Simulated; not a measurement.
# La2Hf2Si2, BLYP: a self-consistent calculation at fixed positions

Program: an electronic-structure code (development build), plane waves with its own PAW datasets. The cell is a known structure type with other elements put in, at an estimated volume. It was generated, and needn't be a real material.

## Input

Lengths are in Å, energies in eV and positions fractional. Keys for the starting density, mixing and convergence are left out.

```yaml
crystal:
  lattice:
    - [4.405203, 0.0, 0.0]
    - [-2.202601, 3.815019, 0.0]
    - [0.0, 0.0, 8.422045]
  atoms:
    - { symbol: La, position: [0.0, 0.0, 0.0] }
    - { symbol: La, position: [0.0, 0.0, 0.5] }
    - { symbol: Hf, position: [0.3333, 0.6667, 0.25] }
    - { symbol: Hf, position: [0.6666, 0.3333, 0.75] }
    - { symbol: Si, position: [0.3333, 0.6667, 0.75] }
    - { symbol: Si, position: [0.6666, 0.3333, 0.25] }
kpoints:
  mp_grid: { grid: [5, 5, 2], shift: [0.0, 0.0, 0.0] }
magnetization:
  spin_polarized: false
scf:
  occupations: { method: methfessel_paxton, width: 0.1629 }
  lower_state_search: "off"
hamiltonian:
  pseudopotentials: { kind: paw }
  xc: blyp
basis:
  ecutwfc: 420
```

## Result

- Free energy: -45307.0114 eV per cell, -7551.1686 eV per atom (its zero depends on the PAW datasets)
- Energy extrapolated to zero smearing: -45307.0089 eV per cell
- Valence electrons: 82
- k-points at the start of the run: 18
- Spin: not polarised

Electrons near each atom are the smooth valence density's integral over a sphere (radii in Å: La 1.40, Hf 1.40, Si 1.40). The spheres may overlap, only waves up to 11 Å⁻¹ are summed, and the values aren't ionic charges.

| Atom | Electrons |
|---|---|
| La 1 | 8.34 |
| La 2 | 8.34 |
| Hf 3 | 24.25 |
| Hf 4 | 24.25 |
| Si 5 | 3.67 |
| Si 6 | 3.67 |

Long-wave Fourier components of the smooth valence density, as its integral over the cell times exp(-iG·r), in electrons:

| h k l | d, Å | Re | Im |
|---|---|---|---|
| 0 0 2 | 4.211 | -33.4 | 0.00 |
| 0 1 0 | 3.815 | -10.5 | 0.00 |
| 1 0 0 | 3.815 | -10.5 | -0.01 |
| 1 -1 0 | 3.815 | -10.5 | -0.01 |
| 0 1 1 | 3.475 | 30.1 | 0.00 |
| 0 1 -1 | 3.475 | -30.1 | 0.00 |
| 1 0 1 | 3.475 | -30.1 | -0.01 |
| 1 0 -1 | 3.475 | 30.1 | 0.01 |
| 1 -1 1 | 3.475 | 30.1 | 0.01 |
| 1 -1 -1 | 3.475 | -30.1 | -0.01 |
| 0 1 2 | 2.827 | 24.9 | 0.00 |
| 0 1 -2 | 2.827 | 24.9 | 0.00 |
| 1 0 2 | 2.827 | 24.9 | 0.01 |
| 1 0 -2 | 2.827 | 24.9 | 0.01 |

This state isn't known to be the ground state.
